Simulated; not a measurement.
# Cl10Be2V, PBE: a self-consistent calculation at fixed positions

Program: an electronic-structure code (development build), plane waves with its own PAW datasets. The cell is a crystal's, with a point defect. It was generated, and needn't be a real material.

## Input

Lengths are in Å, energies in eV and positions fractional. Keys for the starting density, mixing and convergence are left out.

```yaml
crystal:
  lattice:
    - [3.934895, 5.554008, -0.006412]
    - [3.927967, -5.549143, 0.003308]
    - [2.193345, 0.008258, -7.90777]
  atoms:
    - { symbol: Cl, position: [0.295223, 0.727094, 0.746876] }
    - { symbol: Cl, position: [0.713247, 0.290753, 0.25044] }
    - { symbol: Cl, position: [0.385793, 0.26353, 0.668022] }
    - { symbol: Cl, position: [0.744579, 0.603656, 0.848972] }
    - { symbol: Cl, position: [0.622058, 0.752191, 0.324714] }
    - { symbol: Cl, position: [0.249428, 0.372157, 0.159043] }
    - { symbol: Cl, position: [0.145414, 0.868089, 0.438789] }
    - { symbol: Cl, position: [0.146719, 0.895946, 0.05676] }
    - { symbol: Cl, position: [0.86259, 0.125467, 0.566735] }
    - { symbol: Cl, position: [0.880617, 0.127767, 0.939353] }
    - { symbol: Be, position: [0.071518, 0.923244, 0.750063] }
    - { symbol: Be, position: [0.928758, 0.071817, 0.262705] }
    - { symbol: V, position: [0.093312, 0.482023, 0.570932] }
kpoints:
  mp_grid: { grid: [3, 3, 3], shift: [0.5, 0.0, 0.0] }
magnetization:
  spin_polarized: false
scf:
  occupations: { method: fermi_dirac }
  lower_state_search: "off"
hamiltonian:
  pseudopotentials: { kind: paw }
  xc: pbe
basis:
  ecutwfc: 420
```

## Result

- Free energy: -13895.8143 eV per cell, -1068.9088 eV per atom (its zero depends on the PAW datasets)
- Energy extrapolated to zero smearing: -13895.4909 eV per cell
- Valence electrons: 87
- k-points at the start of the run: 14
- Spin: not polarised

Electrons near each atom are the smooth valence density's integral over a sphere (radii in Å: Cl 1.28, Be 1.31, V 1.40). The spheres may overlap, only waves up to 11 Å⁻¹ are summed, and the values aren't ionic charges.

| Atom | Electrons |
|---|---|
| Cl 1 | 6.09 |
| Cl 2 | 5.99 |
| Cl 3 | 6.03 |
| Cl 4 | 6.02 |
| Cl 5 | 6.04 |
| Cl 6 | 6.02 |
| Cl 7 | 6.09 |
| Cl 8 | 6.00 |
| Cl 9 | 6.12 |
| Cl 10 | 6.00 |
| Be 11 | 1.19 |
| Be 12 | 1.23 |
| V 13 | 11.39 |

Long-wave Fourier components of the smooth valence density, as its integral over the cell times exp(-iG·r), in electrons:

| h k l | d, Å | Re | Im |
|---|---|---|---|
| 0 0 1 | 7.907 | -9.40 | 5.02 |
| 1 0 0 | 6.260 | 14.9 | -6.73 |
| 0 1 0 | 6.256 | -3.47 | -2.22 |
| 1 -1 0 | 5.552 | -2.68 | 6.37 |
| 1 0 1 | 5.544 | 1.86 | 9.26 |
| 0 1 1 | 5.534 | 3.72 | -4.55 |
| 1 -1 1 | 4.547 | 7.90 | -9.86 |
| 1 -1 -1 | 4.540 | 9.53 | -2.68 |
| 0 1 -1 | 4.452 | 6.98 | 4.73 |
| 1 0 -1 | 4.450 | -8.45 | 1.27 |
| 0 0 2 | 3.953 | -0.03 | -7.59 |
| 1 1 1 | 3.840 | 4.28 | -8.04 |
| 1 1 0 | 3.788 | 7.68 | 1.92 |
| 1 0 2 | 3.739 | 0.75 | -9.50 |

This state isn't known to be the ground state.
